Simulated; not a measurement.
# Cs2InAgCl6, LDA: a self-consistent calculation at fixed positions

Program: an electronic-structure code (development build), plane waves with its own PAW datasets. The cell is a known structure type with other elements put in, at an estimated volume. It was generated, and needn't be a real material.

## Input

Lengths are in Å, energies in eV and positions fractional. Keys for the starting density, mixing and convergence are left out.

```yaml
crystal:
  lattice:
    - [0.0, 5.353304, 5.353304]
    - [5.353304, 0.0, 5.353304]
    - [5.353304, 5.353304, 0.0]
  atoms:
    - { symbol: Cs, position: [0.25, 0.25, 0.25] }
    - { symbol: Cs, position: [0.75, 0.75, 0.75] }
    - { symbol: In, position: [0.0, 0.0, 0.0] }
    - { symbol: Ag, position: [0.5, 0.5, 0.5] }
    - { symbol: Cl, position: [0.75373, 0.24627, 0.24627] }
    - { symbol: Cl, position: [0.24627, 0.75373, 0.24627] }
    - { symbol: Cl, position: [0.24627, 0.75373, 0.75373] }
    - { symbol: Cl, position: [0.75373, 0.24627, 0.75373] }
    - { symbol: Cl, position: [0.24627, 0.24627, 0.75373] }
    - { symbol: Cl, position: [0.75373, 0.75373, 0.24627] }
kpoints:
  mp_grid: { grid: [3, 3, 3], shift: [0.0, 0.0, 0.0] }
magnetization:
  spin_polarized: false
scf:
  occupations: { method: fermi_dirac }
  lower_state_search: "off"
hamiltonian:
  pseudopotentials: { kind: paw }
  xc: lda
basis:
  ecutwfc: 420
```

## Result

- Free energy: -30202.8353 eV per cell, -3020.2835 eV per atom (its zero depends on the PAW datasets)
- Energy extrapolated to zero smearing: -30202.8274 eV per cell
- Valence electrons: 92
- k-points at the start of the run: 4
- Spin: not polarised

Electrons near each atom are the smooth valence density's integral over a sphere (radii in Å: Cs 1.40, In 1.40, Ag 1.40, Cl 1.28). The spheres may overlap, only waves up to 11 Å⁻¹ are summed, and the values aren't ionic charges.

| Atom | Electrons |
|---|---|
| Cs 1 | 6.65 |
| Cs 2 | 6.65 |
| In 3 | 11.25 |
| Ag 4 | 17.85 |
| Cl 5 | 6.15 |
| Cl 6 | 6.15 |
| Cl 7 | 6.15 |
| Cl 8 | 6.15 |
| Cl 9 | 6.15 |
| Cl 10 | 6.15 |

Long-wave Fourier components of the smooth valence density, as its integral over the cell times exp(-iG·r), in electrons:

| h k l | d, Å | Re | Im |
|---|---|---|---|
| 0 0 1 | 6.181 | -5.16 | 0.00 |
| 0 1 0 | 6.181 | -5.16 | 0.00 |
| 1 0 0 | 6.181 | -5.16 | 0.00 |
| 1 1 1 | 6.181 | -5.16 | 0.00 |
| 0 1 1 | 5.353 | 26.1 | 0.00 |
| 1 0 1 | 5.353 | 26.1 | 0.00 |
| 1 1 0 | 5.353 | 26.1 | 0.00 |
| 1 1 2 | 3.785 | 22.8 | 0.00 |
| 1 -1 0 | 3.785 | 22.8 | 0.00 |
| 0 1 -1 | 3.785 | 22.8 | 0.00 |
| 1 0 -1 | 3.785 | 22.8 | 0.00 |
| 1 2 1 | 3.785 | 22.8 | 0.00 |
| 2 1 1 | 3.785 | 22.8 | 0.00 |
| 0 2 1 | 3.228 | -5.53 | 0.00 |

This state isn't known to be the ground state.
